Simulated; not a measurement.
# Cu2O4Cr2, PBE +U: a self-consistent calculation at fixed positions

Program: an electronic-structure code (development build), plane waves with its own PAW datasets. The cell is strained, with displaced atoms. It was generated, and needn't be a real material.

## Input

Lengths are in Å, energies in eV and positions fractional. Keys for the starting density, mixing and convergence are left out.

```yaml
crystal:
  lattice:
    - [2.820755, -0.091921, -0.066885]
    - [-1.489983, 2.56217, -0.101186]
    - [-0.256384, -0.595896, 12.040935]
  atoms:
    - { symbol: Cu, position: [0.320483, 0.659784, 0.248657], spin: 1.0 }
    - { symbol: Cu, position: [0.659603, 0.325745, 0.751368], spin: -1.0 }
    - { symbol: O, position: [0.299692, 0.612091, 0.083629] }
    - { symbol: O, position: [0.639175, 0.332074, 0.595582] }
    - { symbol: O, position: [0.345151, 0.741291, 0.40809] }
    - { symbol: O, position: [0.707795, 0.441145, 0.904695] }
    - { symbol: Cr, position: [0.966748, 0.974892, 0.016939], spin: 3.0 }
    - { symbol: Cr, position: [0.011254, 0.073355, 0.509364], spin: -3.0 }
kpoints:
  mp_grid: { grid: [7, 7, 2], shift: [0.5, 0.0, 0.5] }
magnetization:
  spin_polarized: true
scf:
  occupations: { method: fermi_dirac }
hamiltonian:
  pseudopotentials: { kind: paw }
  xc: pbe
  hubbard:
    projectors: all-electron-ortho-atomic
    sites: [{ species: Cu, l: d, u: 3.27, j: 0.73 }]
basis:
  ecutwfc: 420
```

## Result

- Free energy: -22273.3386 eV per cell, -2784.1673 eV per atom (its zero depends on the PAW datasets)
- Energy extrapolated to zero smearing: -22273.3152 eV per cell
- Valence electrons: 90
- k-points at the start of the run: 49
- Spin: collinear
- Total spin moment of the cell: about -0.1 μB

Electrons near each atom are the smooth valence density's integral over a sphere (radii in Å: Cu 1.40, O 0.95, Cr 1.40). The spheres may overlap, only waves up to 11 Å⁻¹ are summed, and the values aren't ionic charges. The spin moments are the program's own, from other spheres that don't overlap.

| Atom | Electrons | Spin moment, μB |
|---|---|---|
| Cu 1 | 18.62 | 0.02 |
| Cu 2 | 18.89 | 0.00 |
| O 3 | 5.90 | -0.01 |
| O 4 | 5.83 | -0.02 |
| O 5 | 5.69 | 0.00 |
| O 6 | 5.71 | 0.07 |
| Cr 7 | 14.96 | 1.93 |
| Cr 8 | 14.46 | -2.10 |

Long-wave Fourier components of the smooth valence density, as its integral over the cell times exp(-iG·r), in electrons:

| h k l | d, Å | Re | Im |
|---|---|---|---|
| 0 0 1 | 11.980 | 0.43 | -0.15 |
| 0 0 2 | 5.990 | -1.74 | -3.67 |
| 0 0 3 | 3.994 | -0.40 | -1.65 |
| 0 0 4 | 2.995 | 34.8 | -6.50 |
| 1 -1 0 | 2.527 | -4.28 | 1.77 |
| 0 1 -1 | 2.502 | -32.6 | 6.44 |
| 0 1 0 | 2.502 | -6.49 | -1.33 |
| 1 -1 1 | 2.477 | 32.2 | -0.33 |
| 1 -1 -1 | 2.468 | -27.0 | -3.08 |
| 0 1 -2 | 2.400 | 27.0 | 1.06 |
| 0 1 1 | 2.399 | 25.5 | 4.48 |
| 0 0 5 | 2.396 | 0.70 | -3.45 |
| 1 0 0 | 2.385 | -3.48 | 0.11 |
| 1 0 -1 | 2.381 | 31.0 | 4.20 |

This state isn't known to be the ground state.
